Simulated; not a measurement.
# PbTiO3Hg, a composed functional: a self-consistent calculation at fixed positions

Program: an electronic-structure code (development build), plane waves with its own PAW datasets. The cell is a crystal's, with a point defect. It was generated, and needn't be a real material.

## Input

Lengths are in Å, energies in eV and positions fractional. Keys for the starting density, mixing and convergence are left out.

```yaml
crystal:
  lattice:
    - [4.382694, -0.030004, -0.072708]
    - [-0.030004, 4.38081, 0.043376]
    - [-0.077383, 0.046165, 4.713523]
  atoms:
    - { symbol: Pb, position: [0.020002, 0.01511, 0.000198] }
    - { symbol: Ti, position: [0.517284, 0.52337, 0.510406], spin: 1.0 }
    - { symbol: O, position: [0.51915, 0.520628, 0.109319] }
    - { symbol: O, position: [0.486194, 0.985188, 0.604499] }
    - { symbol: O, position: [0.99853, 0.500824, 0.596197] }
    - { symbol: Hg, position: [0.977286, 0.478948, 0.222744] }
kpoints:
  mp_grid: { grid: [3, 3, 2], shift: [0, 0, 0] }
magnetization:
  spin_polarized: true
scf:
  occupations: { method: fermi_dirac }
hamiltonian:
  pseudopotentials: { kind: paw }
  xc: { exchange: pbe, correlation: pbe, exx: { coeff: 0.087 } }
total_charge: 1
basis:
  ecutwfc: 420
```

## Result

The hybrid ran on the mesh above. Its free energy and density were then corrected to a 4×4×4 mesh, by adding the change that a PBE run showed between the two meshes.

- Free energy: -29927.5507 eV per cell, -4987.9251 eV per atom (its zero depends on the PAW datasets)
- Valence electrons: 63
- k-points at the start of the run: 10
- Spin: collinear
- Total spin moment of the cell: about 0.2 μB

Electrons near each atom are the smooth valence density's integral over a sphere (radii in Å: Pb 1.40, Ti 1.40, O 0.95, Hg 1.40). The spheres may overlap, only waves up to 11 Å⁻¹ are summed, and the values aren't ionic charges. The spin moments are the program's own, from other spheres that don't overlap.

| Atom | Electrons | Spin moment, μB |
|---|---|---|
| Pb 1 | 12.02 | 0.01 |
| Ti 2 | 11.00 | 0.09 |
| O 3 | 5.61 | -0.02 |
| O 4 | 5.46 | -0.01 |
| O 5 | 5.78 | 0.03 |
| Hg 6 | 19.70 | 0.01 |

Long-wave Fourier components of the smooth valence density, as its integral over the cell times exp(-iG·r), in electrons:

| h k l | d, Å | Re | Im |
|---|---|---|---|
| 0 0 1 | 4.711 | -0.64 | -12.4 |
| 1 0 0 | 4.381 | 11.3 | 2.14 |
| 0 1 0 | 4.380 | -19.7 | -0.46 |
| 1 0 -1 | 3.262 | 11.7 | 9.81 |
| 0 1 1 | 3.239 | 7.84 | 13.5 |
| 0 1 -1 | 3.177 | 11.2 | -17.4 |
| 1 0 1 | 3.157 | 16.0 | -11.1 |
| 1 -1 0 | 3.118 | -2.47 | -0.01 |
| 1 1 0 | 3.077 | -2.45 | -8.93 |
| 1 -1 -1 | 2.646 | 7.89 | -4.20 |
| 1 1 -1 | 2.587 | 10.6 | -3.86 |
| 1 1 1 | 2.565 | 4.59 | 2.96 |
| 1 -1 1 | 2.557 | 7.49 | 3.30 |
| 0 0 2 | 2.356 | 5.02 | -14.7 |

This state isn't known to be the ground state.
